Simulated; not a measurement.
# F6CuSn, r2SCAN: a self-consistent calculation at fixed positions

Program: an electronic-structure code (development build), plane waves with its own PAW datasets. The cell matches entry 1537437 of the Crystallography Open Database, at 1.027 times its volume per atom.

## Input

Lengths are in Å, energies in eV and positions fractional. Keys for the starting density, mixing and convergence are left out.

```yaml
crystal:
  lattice:
    - [2.58814546, 1.494263, 4.64823861]
    - [-2.58814546, 1.494263, 4.64823861]
    - [0.0, -2.9885361, 4.64823861]
  atoms:
    - { symbol: F, position: [0.421, 0.809, 0.019], spin: 0.6 }
    - { symbol: F, position: [0.019, 0.421, 0.809], spin: 0.6 }
    - { symbol: F, position: [0.809, 0.019, 0.421], spin: 0.6 }
    - { symbol: F, position: [0.579, 0.191, 0.981], spin: 0.6 }
    - { symbol: F, position: [0.981, 0.579, 0.191], spin: 0.6 }
    - { symbol: F, position: [0.191, 0.981, 0.579], spin: 0.6 }
    - { symbol: Cu, position: [0.5, 0.5, 0.5], spin: -1.0 }
    - { symbol: Sn, position: [0.0, 0.0, 0.0], spin: 0.6 }
kpoints:
  mp_grid: { grid: [4, 4, 4], shift: [0.0, 0.0, 0.0] }
magnetization:
  spin_polarized: true
scf:
  occupations: { method: gaussian, width: 0.1347 }
  lower_state_search: "off"
hamiltonian:
  pseudopotentials: { kind: paw }
  xc: r2scan
basis:
  ecutwfc: 500
```

## Result

- Free energy: -17527.5549 eV per cell, -2190.9444 eV per atom (its zero depends on the PAW datasets)
- Valence electrons: 75
- Spin: collinear
- Total spin moment of the cell: about -1.0 μB

Electrons near each atom are the smooth valence density's integral over a sphere (radii in Å: F 0.96, Cu 1.40, Sn 1.40). The spheres may overlap, only waves up to 11 Å⁻¹ are summed, and the values aren't ionic charges. The spin moments are the program's own, from other spheres that don't overlap.

| Atom | Electrons | Spin moment, μB |
|---|---|---|
| F 1 | 6.71 | -0.04 |
| F 2 | 6.71 | -0.04 |
| F 3 | 6.71 | -0.04 |
| F 4 | 6.71 | -0.04 |
| F 5 | 6.71 | -0.04 |
| F 6 | 6.71 | -0.04 |
| Cu 7 | 17.50 | -0.74 |
| Sn 8 | 12.83 | 0.00 |

Long-wave Fourier components of the smooth valence density, as its integral over the cell times exp(-iG·r), in electrons:

| h k l | d, Å | Re | Im |
|---|---|---|---|
| 1 1 1 | 4.648 | -5.75 | 0.00 |
| 0 0 1 | 4.268 | -0.08 | 0.00 |
| 0 1 0 | 4.268 | -0.08 | 0.00 |
| 1 0 0 | 4.268 | -0.08 | 0.00 |
| 1 0 1 | 3.771 | 20.7 | 0.00 |
| 0 1 1 | 3.771 | 20.7 | 0.00 |
| 1 1 0 | 3.771 | 20.7 | 0.00 |
| 1 2 1 | 2.752 | 24.8 | 0.00 |
| 2 1 1 | 2.752 | 24.8 | 0.00 |
| 1 1 2 | 2.752 | 24.8 | 0.00 |
| 0 1 -1 | 2.588 | 7.16 | 0.00 |
| 1 -1 0 | 2.588 | 7.16 | 0.00 |
| 1 0 -1 | 2.588 | 7.16 | 0.00 |
| 2 1 2 | 2.368 | -10.8 | 0.00 |

A later search on this cell and these settings reached a state 7.1 meV per atom lower, so the state above isn't the ground state.
